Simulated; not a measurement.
# Br4Zn7CdN4, LDA: a self-consistent calculation at fixed positions

Program: an electronic-structure code (development build), plane waves with its own PAW datasets. The cell is a crystal's, with a point defect. It was generated, and needn't be a real material.

## Input

Lengths are in Å, energies in eV and positions fractional. Keys for the starting density, mixing and convergence are left out.

```yaml
crystal:
  lattice:
    - [6.144849, 0.003148, 0.031809]
    - [0.003871, 7.881658, -0.042417]
    - [0.031155, -0.033789, 6.254047]
  atoms:
    - { symbol: Br, position: [0.412415, 0.377249, 0.370882] }
    - { symbol: Br, position: [0.583195, 0.621925, 0.873521] }
    - { symbol: Br, position: [0.08348, 0.881381, 0.879629] }
    - { symbol: Br, position: [0.915983, 0.120318, 0.362638] }
    - { symbol: Zn, position: [0.632311, 0.679104, 0.3432] }
    - { symbol: Zn, position: [0.364687, 0.312484, 0.842034] }
    - { symbol: Cd, position: [0.876574, 0.178437, 0.853973] }
    - { symbol: Zn, position: [0.122206, 0.818966, 0.344925] }
    - { symbol: Zn, position: [0.487315, 0.96135, 0.654674] }
    - { symbol: Zn, position: [0.531683, 0.035437, 0.154227] }
    - { symbol: Zn, position: [0.010934, 0.471025, 0.162331] }
    - { symbol: Zn, position: [0.988644, 0.526988, 0.659074] }
    - { symbol: "N", position: [0.439093, 0.868572, 0.369827] }
    - { symbol: "N", position: [0.570293, 0.126358, 0.869085] }
    - { symbol: "N", position: [0.070369, 0.375293, 0.868094] }
    - { symbol: "N", position: [0.935658, 0.630119, 0.372489] }
kpoints:
  mp_grid: { grid: [3, 3, 3], shift: [0.5, 0.5, 0.5] }
magnetization:
  spin_polarized: false
scf:
  occupations: { method: fermi_dirac, width: 0.0166 }
  lower_state_search: "off"
hamiltonian:
  pseudopotentials: { kind: paw }
  xc: lda
total_charge: 1
basis:
  ecutwfc: 420
```

## Result

- Free energy: -43121.9053 eV per cell, -2695.1191 eV per atom (its zero depends on the PAW datasets)
- Energy extrapolated to zero smearing: -43121.9004 eV per cell
- Valence electrons: 151
- k-points at the start of the run: 14
- Spin: not polarised

Electrons near each atom are the smooth valence density's integral over a sphere (radii in Å: Br 1.40, Zn 1.40, Cd 1.40, N 1.02). The spheres may overlap, only waves up to 11 Å⁻¹ are summed, and the values aren't ionic charges.

| Atom | Electrons |
|---|---|
| Br 1 | 5.96 |
| Br 2 | 5.93 |
| Br 3 | 5.98 |
| Br 4 | 5.98 |
| Zn 5 | 11.57 |
| Zn 6 | 11.55 |
| Cd 7 | 19.22 |
| Zn 8 | 11.50 |
| Zn 9 | 11.48 |
| Zn 10 | 11.44 |
| Zn 11 | 11.51 |
| Zn 12 | 11.52 |
| N 13 | 4.80 |
| N 14 | 4.91 |
| N 15 | 4.94 |
| N 16 | 4.89 |

Long-wave Fourier components of the smooth valence density, as its integral over the cell times exp(-iG·r), in electrons:

| h k l | d, Å | Re | Im |
|---|---|---|---|
| 0 1 0 | 7.881 | 3.51 | -6.60 |
| 0 0 1 | 6.253 | 4.98 | 4.84 |
| 1 0 0 | 6.145 | 6.32 | 6.15 |
| 0 1 -1 | 4.925 | -24.8 | -30.8 |
| 0 1 1 | 4.873 | 30.5 | -25.8 |
| 1 1 0 | 4.848 | -20.9 | -1.19 |
| 1 -1 0 | 4.843 | -27.7 | 7.99 |
| 1 0 1 | 4.405 | 1.93 | 6.49 |
| 1 0 -1 | 4.361 | 4.61 | 0.51 |
| 0 2 0 | 3.941 | 6.48 | -5.08 |
| 1 -1 1 | 3.857 | -11.8 | 9.64 |
| 1 1 1 | 3.834 | 1.95 | 9.26 |
| 1 1 -1 | 3.829 | 6.83 | 2.79 |
| 1 -1 -1 | 3.802 | 9.44 | 12.6 |

This state isn't known to be the ground state.
